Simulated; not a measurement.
# Mn2O2N2, r2SCAN +U with spin-orbit coupling: a self-consistent calculation at fixed positions

Program: an electronic-structure code (development build), plane waves with its own PAW datasets. The cell is a known structure type with other elements put in, at an estimated volume. It was generated, and needn't be a real material.

## Input

Lengths are in Å, energies in eV and positions fractional. Keys for the starting density, mixing and convergence are left out.

```yaml
crystal:
  lattice:
    - [3.220441, 0.0, 0.0]
    - [0.0, 6.827335, 0.0]
    - [0.0, 0.0, 2.833988]
  atoms:
    - { symbol: Mn, position: [0.0, 0.097, 0.5], spin: 4.5, spin_axis: [0.0, 0.0, 1.0] }
    - { symbol: Mn, position: [0.5, 0.903, 0.0], spin: -4.5, spin_axis: [0.0, 0.0, 1.0] }
    - { symbol: O, position: [0.0, 0.917, 0.0] }
    - { symbol: O, position: [0.5, 0.083, 0.5] }
    - { symbol: "N", position: [0.0, 0.305, 0.0] }
    - { symbol: "N", position: [0.5, 0.695, 0.5] }
kpoints:
  mp_grid: { grid: [6, 3, 6], shift: [0.0, 0.5, 0.5] }
magnetization:
  noncollinear: true
  spin_orbit: true
scf:
  occupations: { method: fermi_dirac }
hamiltonian:
  pseudopotentials: { kind: paw_fr }
  xc: r2scan
  hubbard:
    projectors: all-electron-ortho-atomic
    sites: [{ species: Mn, l: d, u_eff: 5.39 }]
basis:
  ecutwfc: 500
```

## Result

- Free energy: -9696.2468 eV per cell, -1616.0411 eV per atom (its zero depends on the PAW datasets)
- Energy extrapolated to zero smearing: -9696.2466 eV per cell
- Valence electrons: 52
- k-points at the start of the run: 36
- Spin: spinor wavefunctions
- Total spin moment of the cell: about (0.0, 0.0, 0.0) μB

Electrons near each atom are the smooth valence density's integral over a sphere (radii in Å: Mn 1.40, O 0.95, N 1.02). The spheres may overlap, only waves up to 11 Å⁻¹ are summed, and the values aren't ionic charges. The spin moments are the program's own, under a smooth weight round each atom that overlaps its neighbours', so an atom can show some of a neighbour's spin and they needn't add up to the total.

| Atom | Electrons | Spin moment (x, y, z), μB |
|---|---|---|
| Mn 1 | 17.83 | 0.00, 0.00, 3.10 |
| Mn 2 | 17.83 | 0.00, 0.00, -3.10 |
| O 3 | 6.37 | 0.00, 0.00, -0.49 |
| O 4 | 6.37 | 0.00, 0.00, 0.49 |
| N 5 | 4.48 | 0.00, 0.00, -1.20 |
| N 6 | 4.48 | 0.00, 0.00, 1.20 |

Eigenvalues of the Hubbard occupation matrices (spin and orbital together):

- Mn 1 3d: 0.08 0.11 0.12 0.25 0.29 0.58 0.83 0.98 0.98 0.99
- Mn 2 3d: 0.08 0.11 0.12 0.25 0.29 0.58 0.83 0.98 0.98 0.99

Long-wave Fourier components of the smooth valence density, as its integral over the cell times exp(-iG·r), in electrons:

| h k l | d, Å | Re | Im |
|---|---|---|---|
| 0 1 0 | 6.827 | 29.0 | 0.00 |
| 0 2 0 | 3.414 | 6.93 | 0.00 |
| 1 1 0 | 2.913 | 0.00 | -13.3 |
| 1 -1 0 | 2.913 | 0.00 | 13.3 |
| 0 1 1 | 2.617 | 0.00 | 9.51 |
| 0 1 -1 | 2.617 | 0.00 | 9.51 |
| 1 2 0 | 2.342 | 0.00 | -6.63 |
| 1 -2 0 | 2.342 | 0.00 | 6.63 |
| 0 3 0 | 2.276 | -0.20 | 0.00 |
| 0 2 1 | 2.180 | 0.00 | 24.1 |
| 0 2 -1 | 2.180 | 0.00 | 24.1 |
| 1 0 1 | 2.127 | -4.68 | 0.00 |
| 1 0 -1 | 2.127 | -4.68 | 0.00 |
| 1 1 1 | 2.031 | -8.29 | 0.00 |

This state isn't known to be the ground state.
